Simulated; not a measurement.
# N2O2Br2, a composed functional: a self-consistent calculation at fixed positions

Program: an electronic-structure code (development build), plane waves with its own PAW datasets. The cell is a known structure type with other elements put in, at an estimated volume. It was generated, and needn't be a real material.

## Input

Lengths are in Å, energies in eV and positions fractional. Keys for the starting density, mixing and convergence are left out.

```yaml
crystal:
  lattice:
    - [3.336493, 0.0, 0.0]
    - [0.0, 3.336493, 0.0]
    - [0.0, 0.0, 6.881731]
  atoms:
    - { symbol: "N", position: [0.0, 0.5, 0.154] }
    - { symbol: "N", position: [0.5, 0.0, 0.846] }
    - { symbol: O, position: [0.0, 0.0, 0.0] }
    - { symbol: O, position: [0.5, 0.5, 0.0] }
    - { symbol: Br, position: [0.0, 0.5, 0.653] }
    - { symbol: Br, position: [0.5, 0.0, 0.347] }
kpoints:
  mp_grid: { grid: [3, 3, 2], shift: [0, 0, 0] }
magnetization:
  spin_polarized: false
scf:
  occupations: { method: fermi_dirac }
hamiltonian:
  pseudopotentials: { kind: paw }
  xc:
    exchange: pbe
    correlation: pbe
    exx: [{ coeff: 0.246, omega: 1.193 }, { coeff: 0.053 }]
basis:
  ecutwfc: 420
```

## Result

The hybrid ran on the mesh above. Its free energy and density were then corrected to a 5×5×3 mesh, by adding the change that a PBE run showed between the two meshes.

- Free energy: -7451.1996 eV per cell, -1241.8666 eV per atom (its zero depends on the PAW datasets)
- Valence electrons: 36
- k-points at the start of the run: 6
- Spin: not polarised

Electrons near each atom are the smooth valence density's integral over a sphere (radii in Å: N 1.02, O 0.95, Br 1.40). The spheres may overlap, only waves up to 11 Å⁻¹ are summed, and the values aren't ionic charges.

| Atom | Electrons |
|---|---|
| N 1 | 4.11 |
| N 2 | 4.11 |
| O 3 | 5.30 |
| O 4 | 5.30 |
| Br 5 | 5.88 |
| Br 6 | 5.88 |

Long-wave Fourier components of the smooth valence density, as its integral over the cell times exp(-iG·r), in electrons:

| h k l | d, Å | Re | Im |
|---|---|---|---|
| 0 0 1 | 6.882 | 9.61 | 0.00 |
| 0 0 2 | 3.441 | 4.32 | 0.00 |
| 0 1 1 | 3.002 | 0.00 | 0.52 |
| 0 1 -1 | 3.002 | 0.00 | -0.52 |
| 1 0 1 | 3.002 | 0.00 | -0.52 |
| 1 0 -1 | 3.002 | 0.00 | 0.52 |
| 0 1 2 | 2.395 | 0.00 | 7.48 |
| 0 1 -2 | 2.395 | 0.00 | -7.48 |
| 1 0 2 | 2.395 | 0.00 | -7.48 |
| 1 0 -2 | 2.395 | 0.00 | 7.48 |
| 1 1 0 | 2.359 | -0.77 | 0.00 |
| 1 -1 0 | 2.359 | -0.77 | 0.00 |
| 0 0 3 | 2.294 | 5.05 | 0.00 |
| 1 1 1 | 2.232 | 5.62 | 0.00 |

This state isn't known to be the ground state.
